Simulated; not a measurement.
# Pb4Cr2O10, a composed functional: a self-consistent calculation at fixed positions

Program: an electronic-structure code (development build), plane waves with its own PAW datasets. The cell is strained, with displaced atoms. It was generated, and needn't be a real material.

## Input

Lengths are in Å, energies in eV and positions fractional. Keys for the starting density, mixing and convergence are left out.

```yaml
crystal:
  lattice:
    - [0.110091, 5.575515, 0.00321]
    - [6.77189, -2.652033, 0.001898]
    - [2.960365, 0.055266, -6.508568]
  atoms:
    - { symbol: Pb, position: [0.0188, 0.044699, 0.730589] }
    - { symbol: Pb, position: [0.972542, 0.955966, 0.26898] }
    - { symbol: Pb, position: [0.358798, 0.711103, 0.110453] }
    - { symbol: Pb, position: [0.647305, 0.285361, 0.885404] }
    - { symbol: Cr, position: [0.315241, 0.663172, 0.656195] }
    - { symbol: Cr, position: [0.66809, 0.336598, 0.339704] }
    - { symbol: O, position: [0.406457, 0.815777, 0.404697] }
    - { symbol: O, position: [0.59104, 0.183174, 0.592934] }
    - { symbol: O, position: [0.204633, 0.407551, 0.705927] }
    - { symbol: O, position: [0.796445, 0.59349, 0.294963] }
    - { symbol: O, position: [0.572588, 0.701699, 0.777928] }
    - { symbol: O, position: [0.874402, 0.289902, 0.226446] }
    - { symbol: O, position: [0.419106, 0.302748, 0.223196] }
    - { symbol: O, position: [0.118063, 0.704999, 0.775492] }
    - { symbol: O, position: [0.243192, 0.998464, 0.001918] }
    - { symbol: O, position: [0.762736, 0.004692, 0.993144] }
kpoints:
  mp_grid: { grid: [4, 3, 3], shift: [0.5, 0.0, 0.0] }
magnetization:
  spin_polarized: false
scf:
  occupations: { method: fermi_dirac, width: 0.0429 }
  lower_state_search: "off"
hamiltonian:
  pseudopotentials: { kind: paw }
  xc: { exchange: r2scan, correlation: pbe }
basis:
  ecutwfc: 500
```

## Result

- Free energy: -60127.1101 eV per cell, -3757.9444 eV per atom (its zero depends on the PAW datasets)
- Energy extrapolated to zero smearing: -60127.1101 eV per cell
- Valence electrons: 144
- k-points at the start of the run: 18
- Spin: not polarised

Electrons near each atom are the smooth valence density's integral over a sphere (radii in Å: Pb 1.40, Cr 1.40, O 0.95). The spheres may overlap, only waves up to 11 Å⁻¹ are summed, and the values aren't ionic charges.

| Atom | Electrons |
|---|---|
| Pb 1 | 11.90 |
| Pb 2 | 11.88 |
| Pb 3 | 11.84 |
| Pb 4 | 11.86 |
| Cr 5 | 17.08 |
| Cr 6 | 17.04 |
| O 7 | 5.73 |
| O 8 | 5.72 |
| O 9 | 5.76 |
| O 10 | 5.75 |
| O 11 | 5.68 |
| O 12 | 5.79 |
| O 13 | 5.74 |
| O 14 | 5.84 |
| O 15 | 5.72 |
| O 16 | 5.75 |

Long-wave Fourier components of the smooth valence density, as its integral over the cell times exp(-iG·r), in electrons:

| h k l | d, Å | Re | Im |
|---|---|---|---|
| 0 0 1 | 6.510 | 4.06 | 0.17 |
| 0 1 0 | 6.213 | 4.27 | -0.18 |
| 0 1 1 | 5.866 | 2.88 | 0.22 |
| 1 0 0 | 5.155 | -9.59 | 0.14 |
| 1 -1 0 | 5.016 | -11.5 | 0.58 |
| 1 0 1 | 4.425 | 18.1 | 1.54 |
| 1 -1 -1 | 4.342 | 18.3 | 1.93 |
| 0 1 -1 | 3.781 | 15.5 | -0.31 |
| 1 0 -1 | 3.743 | -16.2 | -0.64 |
| 1 -1 1 | 3.686 | -14.2 | -0.73 |
| 0 1 2 | 3.549 | 25.4 | 1.13 |
| 1 1 1 | 3.528 | -8.52 | -0.93 |
| 0 2 1 | 3.403 | 27.8 | -0.16 |
| 1 -2 -1 | 3.399 | -7.66 | -1.11 |

This state isn't known to be the ground state.
